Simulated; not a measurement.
# SeY, a composed functional: a self-consistent calculation at fixed positions

Program: an electronic-structure code (development build), plane waves with its own PAW datasets. The cell is a slab in vacuum. It was generated, and needn't be a real material.

## Input

Lengths are in Å, energies in eV and positions fractional. Keys for the starting density, mixing and convergence are left out.

```yaml
crystal:
  lattice:
    - [4.02555, 0.0, 0.0]
    - [2.02134, -3.578212, 0.0]
    - [0.0, 0.0, 18.60835409]
  atoms:
    - { symbol: Se, position: [0.237911, 0.267111, 0.54321592] }
    - { symbol: "Y", position: [0.627769, 0.495517, 0.45678409] }
kpoints:
  mp_grid: { grid: [5, 5, 1], shift: [0.5, 0.5, 0.0] }
magnetization:
  spin_polarized: false
scf:
  occupations: { method: fermi_dirac }
  lower_state_search: "off"
hamiltonian:
  pseudopotentials: { kind: paw }
  xc: { exchange: { b88: 0.14, rpw86: 0.86 }, correlation: pbesol }
efield:
  axis: 3
  dipole_correction: true
  amplitude: 0.106
basis:
  ecutwfc: 420
```

## Result

- Free energy: -9398.3970 eV per cell, -4699.1985 eV per atom (its zero depends on the PAW datasets)
- Energy extrapolated to zero smearing: -9398.3500 eV per cell
- Valence electrons: 27
- k-points at the start of the run: 13
- Spin: not polarised

Electrons near each atom are the smooth valence density's integral over a sphere (radii in Å: Se 1.40, Y 1.40). The spheres may overlap, only waves up to 11 Å⁻¹ are summed, and the values aren't ionic charges.

| Atom | Electrons |
|---|---|
| Se 1 | 15.02 |
| Y 2 | 8.79 |

Long-wave Fourier components of the smooth valence density, as its integral over the cell times exp(-iG·r), in electrons:

| h k l | d, Å | Re | Im |
|---|---|---|---|
| 0 0 1 | 18.608 | -25.5 | 1.40 |
| 0 0 2 | 9.304 | 21.5 | -2.86 |
| 0 0 3 | 6.203 | -16.0 | 4.22 |
| 0 0 4 | 4.652 | 9.95 | -5.23 |
| 0 0 5 | 3.722 | -4.19 | 5.70 |
| 0 1 0 | 3.578 | -7.44 | -12.2 |
| 0 1 1 | 3.514 | 10.2 | 12.9 |
| 0 1 -1 | 3.514 | 3.96 | 10.4 |
| 1 1 0 | 3.512 | -7.66 | -3.82 |
| 1 0 0 | 3.505 | -3.25 | -7.59 |
| 1 1 1 | 3.451 | 6.15 | -0.65 |
| 1 1 -1 | 3.451 | 8.53 | 7.91 |
| 1 0 1 | 3.444 | 7.36 | 8.60 |
| 1 0 -1 | 3.444 | -1.18 | 5.95 |

This state isn't known to be the ground state.
